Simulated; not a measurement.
# TaN, a composed functional: a self-consistent calculation at fixed positions

Program: an electronic-structure code (development build), plane waves with its own PAW datasets. The system is an isolated atom, molecule or cluster in a periodic box.

## Input

Lengths are in Å, energies in eV and positions fractional. Keys for the starting density, mixing and convergence are left out.

```yaml
crystal:
  lattice:
    - [10.773484, 0.0, 0.0]
    - [0.0, 11.892633, 0.0]
    - [0.0, 0.0, 10.543374]
  atoms:
    - { symbol: Ta, position: [0.156244, 0.722683, 0.036073] }
    - { symbol: "N", position: [0.965642, 0.869364, 0.069575] }
kpoints:
  mp_grid: { grid: [1, 1, 1], shift: [0.0, 0.0, 0.0] }
magnetization:
  spin_polarized: false
scf:
  occupations: { method: fermi_dirac }
  lower_state_search: "off"
hamiltonian:
  pseudopotentials: { kind: paw }
  xc: { exchange: { pbe: 0.77, rpbe: 0.23 }, correlation: vwn5 }
basis:
  ecutwfc: 420
```

## Result

- Free energy: -10400.8936 eV per cell, -5200.4468 eV per atom (its zero depends on the PAW datasets)
- Energy extrapolated to zero smearing: -10400.7127 eV per cell
- Valence electrons: 18
- k-points at the start of the run: 1
- Spin: not polarised

Electrons near each atom are the smooth valence density's integral over a sphere (radii in Å: Ta 1.40, N 1.02). The spheres may overlap, only waves up to 11 Å⁻¹ are summed, and the values aren't ionic charges.

| Atom | Electrons |
|---|---|
| Ta 1 | 10.55 |
| N 2 | 4.14 |

Long-wave Fourier components of the smooth valence density, as its integral over the cell times exp(-iG·r), in electrons:

| h k l | d, Å | Re | Im |
|---|---|---|---|
| 0 1 0 | 11.893 | 1.50 | 15.6 |
| 1 0 0 | 10.774 | 11.6 | -8.73 |
| 0 0 1 | 10.543 | 16.1 | -4.83 |
| 1 1 0 | 7.984 | 10.7 | 12.0 |
| 1 -1 0 | 7.984 | -6.21 | -7.45 |
| 0 1 1 | 7.889 | 5.23 | 13.1 |
| 0 1 -1 | 7.889 | -2.81 | 15.0 |
| 1 0 1 | 7.535 | 8.75 | -11.4 |
| 1 0 -1 | 7.535 | 12.0 | -4.60 |
| 1 1 1 | 6.365 | 13.0 | 8.05 |
| 1 1 -1 | 6.365 | 6.26 | 13.5 |
| 1 -1 1 | 6.365 | -8.00 | -6.16 |
| 1 -1 -1 | 6.365 | -3.76 | -7.22 |
| 0 2 0 | 5.946 | -10.1 | 1.22 |

This state isn't known to be the ground state.
